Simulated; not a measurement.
# YAu3, a composed functional: a self-consistent calculation at fixed positions

Program: an electronic-structure code (development build), plane waves with its own PAW datasets. The cell is a known structure type with other elements put in, at an estimated volume, with no exact symmetry. It was generated, and needn't be a real material.

## Input

Lengths are in Å, energies in eV and positions fractional. Keys for the starting density, mixing and convergence are left out.

```yaml
crystal:
  lattice:
    - [4.48584346, 0.00117673, -0.03062833]
    - [0.00117673, 4.48758991, 0.01198614]
    - [-0.03062833, 0.01198614, 4.45433485]
  atoms:
    - { symbol: "Y", position: [0.944723, 0.990626, 0.990544] }
    - { symbol: Au, position: [0.007611, 0.508343, 0.467514] }
    - { symbol: Au, position: [0.524417, 0.025642, 0.460113] }
    - { symbol: Au, position: [0.463591, 0.491423, 0.002272] }
kpoints:
  mp_grid: { grid: [2, 2, 2], shift: [0, 0, 0] }
magnetization:
  spin_polarized: false
scf:
  occupations: { method: fermi_dirac, width: 0.1456 }
hamiltonian:
  pseudopotentials: { kind: paw }
  xc: { preset: r2scan0, exx: 0.376 }
basis:
  ecutwfc: 500
```

## Result

The hybrid ran on the mesh above. Its free energy and density were then corrected to a 4×4×4 mesh, by adding the change that an r2SCAN run showed between the two meshes.

- Free energy: -43338.3334 eV per cell, -10834.5834 eV per atom (its zero depends on the PAW datasets)
- Valence electrons: 68
- k-points at the start of the run: 8
- Spin: not polarised

Electrons near each atom are the smooth valence density's integral over a sphere (radii in Å: Y 1.40, Au 1.40). The spheres may overlap, only waves up to 11 Å⁻¹ are summed, and the values aren't ionic charges.

| Atom | Electrons |
|---|---|
| Y 1 | 8.64 |
| Au 2 | 17.81 |
| Au 3 | 17.84 |
| Au 4 | 17.82 |

Long-wave Fourier components of the smooth valence density, as its integral over the cell times exp(-iG·r), in electrons:

| h k l | d, Å | Re | Im |
|---|---|---|---|
| 0 1 0 | 4.487 | -8.05 | -2.03 |
| 1 0 0 | 4.486 | -7.78 | 0.72 |
| 0 0 1 | 4.454 | -7.09 | -6.64 |
| 1 0 -1 | 3.182 | -7.38 | -3.23 |
| 1 1 0 | 3.173 | -7.17 | 10.7 |
| 1 -1 0 | 3.171 | -7.30 | 3.61 |
| 0 1 1 | 3.170 | -6.96 | 0.86 |
| 0 1 -1 | 3.153 | -6.23 | 0.98 |
| 1 0 1 | 3.139 | -6.92 | -1.29 |
| 1 -1 -1 | 2.600 | 34.0 | -1.63 |
| 1 1 -1 | 2.592 | 31.9 | -4.06 |
| 1 1 1 | 2.577 | 33.6 | 5.02 |
| 1 -1 1 | 2.567 | 33.3 | 7.70 |
| 0 2 0 | 2.244 | 28.3 | -2.25 |

This state isn't known to be the ground state.
